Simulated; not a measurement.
# Si, PBE: a self-consistent calculation at fixed positions

Program: an electronic-structure code (development build), plane waves with its own PAW datasets. The system is an isolated atom, molecule or cluster in a periodic box.

## Input

Lengths are in Å, energies in eV and positions fractional. Keys for the starting density, mixing and convergence are left out.

```yaml
crystal:
  lattice:
    - [9.744857, 0.0, 0.0]
    - [0.0, 6.082293, 0.0]
    - [0.0, 0.0, 5.73844]
  atoms:
    - { symbol: Si, position: [0.987955, 0.503534, 0.646698] }
kpoints:
  mp_grid: { grid: [1, 1, 1], shift: [0.0, 0.0, 0.0] }
magnetization:
  spin_polarized: false
scf:
  occupations: { method: fermi_dirac }
  lower_state_search: "off"
hamiltonian:
  pseudopotentials: { kind: paw }
  xc: pbe
basis:
  ecutwfc: 420
```

## Result

- Free energy: -630.6782 eV per cell, -630.6782 eV per atom (its zero depends on the PAW datasets)
- Energy extrapolated to zero smearing: -630.4954 eV per cell
- Valence electrons: 4
- k-points at the start of the run: 1
- Spin: not polarised

Electrons near each atom are the smooth valence density's integral over a sphere (radii in Å: Si 1.40). The spheres may overlap, only waves up to 11 Å⁻¹ are summed, and the values aren't ionic charges.

| Atom | Electrons |
|---|---|
| Si 1 | 2.55 |

Long-wave Fourier components of the smooth valence density, as its integral over the cell times exp(-iG·r), in electrons:

| h k l | d, Å | Re | Im |
|---|---|---|---|
| 1 0 0 | 9.745 | 3.40 | 0.26 |
| 0 1 0 | 6.082 | -2.83 | 0.06 |
| 0 0 1 | 5.738 | -1.67 | 2.20 |
| 1 1 0 | 5.160 | -2.44 | -0.13 |
| 1 -1 0 | 5.160 | -2.43 | -0.24 |
| 1 0 1 | 4.945 | -1.58 | 1.79 |
| 1 0 -1 | 4.945 | -1.29 | -2.00 |
| 2 0 0 | 4.872 | 2.14 | 0.33 |
| 0 1 1 | 4.174 | 1.17 | -1.61 |
| 0 1 -1 | 4.174 | 1.24 | 1.56 |
| 1 1 1 | 3.837 | 1.11 | -1.32 |
| 1 1 -1 | 3.837 | 0.97 | 1.43 |
| 1 -1 1 | 3.837 | 1.17 | -1.26 |
| 1 -1 -1 | 3.837 | 0.90 | 1.47 |

This state isn't known to be the ground state.
